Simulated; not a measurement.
# Sm4Mo2Si4C2, a composed functional: a self-consistent calculation at fixed positions

Program: an electronic-structure code (development build), plane waves with its own PAW datasets. The cell is a known structure type with other elements put in, at an estimated volume. It was generated, and needn't be a real material.

## Input

Lengths are in Å, energies in eV and positions fractional. Keys for the starting density, mixing and convergence are left out.

```yaml
crystal:
  lattice:
    - [7.069866, 0.0, 0.0]
    - [0.0, 7.069866, 0.0]
    - [0.0, 0.0, 4.267036]
  atoms:
    - { symbol: Sm, position: [0.17653, 0.67653, 0.5] }
    - { symbol: Sm, position: [0.32347, 0.17653, 0.5] }
    - { symbol: Sm, position: [0.82347, 0.32347, 0.5] }
    - { symbol: Sm, position: [0.67653, 0.82347, 0.5] }
    - { symbol: Mo, position: [0.0, 0.0, 0.0] }
    - { symbol: Mo, position: [0.5, 0.5, 0.0] }
    - { symbol: Si, position: [0.62546, 0.12546, 0.0] }
    - { symbol: Si, position: [0.87454, 0.62546, 0.0] }
    - { symbol: Si, position: [0.37454, 0.87454, 0.0] }
    - { symbol: Si, position: [0.12546, 0.37454, 0.0] }
    - { symbol: C, position: [0.0, 0.0, 0.5] }
    - { symbol: C, position: [0.5, 0.5, 0.5] }
kpoints:
  mp_grid: { grid: [3, 3, 4], shift: [0.5, 0.5, 0.5] }
magnetization:
  spin_polarized: false
scf:
  occupations: { method: fermi_dirac }
  lower_state_search: standard
hamiltonian:
  pseudopotentials: { kind: paw }
  xc: { exchange: r2scan, correlation: pbesol }
basis:
  ecutwfc: 500
```

## Result

- Free energy: -46083.9704 eV per cell, -3840.3309 eV per atom (its zero depends on the PAW datasets)
- Energy extrapolated to zero smearing: -46083.6581 eV per cell
- Valence electrons: 116
- k-points at the start of the run: 18 (the crystal's symmetry wasn't imposed)
- Spin: not polarised

Electrons near each atom are the smooth valence density's integral over a sphere (radii in Å: Sm 1.40, Mo 1.40, Si 1.40, C 1.06). The spheres may overlap, only waves up to 11 Å⁻¹ are summed, and the values aren't ionic charges.

| Atom | Electrons |
|---|---|
| Sm 1 | 13.79 |
| Sm 2 | 13.79 |
| Sm 3 | 13.79 |
| Sm 4 | 13.79 |
| Mo 5 | 12.63 |
| Mo 6 | 12.63 |
| Si 7 | 3.48 |
| Si 8 | 3.48 |
| Si 9 | 3.48 |
| Si 10 | 3.48 |
| C 11 | 3.77 |
| C 12 | 3.77 |

Long-wave Fourier components of the smooth valence density, as its integral over the cell times exp(-iG·r), in electrons:

| h k l | d, Å | Re | Im |
|---|---|---|---|
| 1 1 0 | 4.999 | 13.9 | 0.00 |
| 1 -1 0 | 4.999 | 13.9 | 0.00 |
| 0 0 1 | 4.267 | -22.7 | 0.00 |
| 0 2 0 | 3.535 | -0.77 | 0.00 |
| 2 0 0 | 3.535 | -0.77 | 0.00 |
| 1 1 1 | 3.245 | 16.1 | 0.00 |
| 1 1 -1 | 3.245 | 16.1 | 0.00 |
| 1 -1 1 | 3.245 | 16.1 | 0.00 |
| 1 -1 -1 | 3.245 | 16.1 | 0.00 |
| 1 2 0 | 3.162 | -22.2 | 0.00 |
| 1 -2 0 | 3.162 | 22.2 | 0.00 |
| 2 1 0 | 3.162 | 22.2 | 0.00 |
| 2 -1 0 | 3.162 | -22.2 | 0.00 |
| 0 2 1 | 2.722 | 28.2 | 0.00 |

This state isn't known to be the ground state.
